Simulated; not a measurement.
# SnLiMgPd, r2SCAN0: a self-consistent calculation at fixed positions

Program: an electronic-structure code (development build), plane waves with its own PAW datasets. The cell is strained, with displaced atoms. It was generated, and needn't be a real material.

## Input

Lengths are in Å, energies in eV and positions fractional. Keys for the starting density, mixing and convergence are left out.

```yaml
crystal:
  lattice:
    - [0.057237, 3.28225, 3.27418]
    - [3.326747, 0.024111, 3.307307]
    - [3.30786, 3.29649, 0.042997]
  atoms:
    - { symbol: Sn, position: [0.932776, 0.974221, 0.11955] }
    - { symbol: Li, position: [0.728905, 0.766415, 0.806214] }
    - { symbol: Mg, position: [0.466995, 0.539096, 0.466611] }
    - { symbol: Pd, position: [0.304386, 0.12215, 0.242618] }
kpoints:
  mp_grid: { grid: [3, 3, 3], shift: [0, 0, 0] }
magnetization:
  spin_polarized: false
scf:
  occupations: { method: fermi_dirac }
hamiltonian:
  pseudopotentials: { kind: paw }
  xc: r2scan0
basis:
  ecutwfc: 500
```

## Result

The hybrid ran on the mesh above. Its free energy and density were then corrected to a 5×5×5 mesh, by adding the change that an r2SCAN run showed between the two meshes.

- Free energy: -15155.5239 eV per cell, -3788.8810 eV per atom (its zero depends on the PAW datasets)
- Valence electrons: 45
- k-points at the start of the run: 14
- Spin: not polarised

Electrons near each atom are the smooth valence density's integral over a sphere (radii in Å: Sn 1.40, Li 1.40, Mg 1.40, Pd 1.40). The spheres may overlap, only waves up to 11 Å⁻¹ are summed, and the values aren't ionic charges.

| Atom | Electrons |
|---|---|
| Sn 1 | 12.46 |
| Li 2 | 2.92 |
| Mg 3 | 9.23 |
| Pd 4 | 17.63 |

Long-wave Fourier components of the smooth valence density, as the integral over the cell of the density times exp(-iG·r), in electrons:

| h k l | d, Å | Re | Im |
|---|---|---|---|
| 1 1 1 | 3.833 | -5.45 | 7.06 |
| 0 1 0 | 3.796 | 12.2 | -3.85 |
| 0 0 1 | 3.767 | 0.87 | -19.9 |
| 1 0 0 | 3.745 | -3.65 | -8.38 |
| 0 1 1 | 3.288 | 4.70 | -13.7 |
| 1 0 1 | 3.277 | 1.12 | 4.27 |
| 1 1 0 | 3.269 | 1.50 | -1.11 |
| 1 2 1 | 2.345 | 16.3 | 7.61 |
| 1 1 2 | 2.335 | 18.6 | 1.16 |
| 2 1 1 | 2.317 | 22.3 | 5.06 |
| 0 1 -1 | 2.311 | 17.4 | 8.75 |
| 1 -1 0 | 2.308 | 16.7 | -3.44 |
| 1 0 -1 | 2.292 | 18.2 | 3.02 |
| 1 2 2 | 2.001 | 6.33 | -4.79 |

This state isn't known to be the ground state.
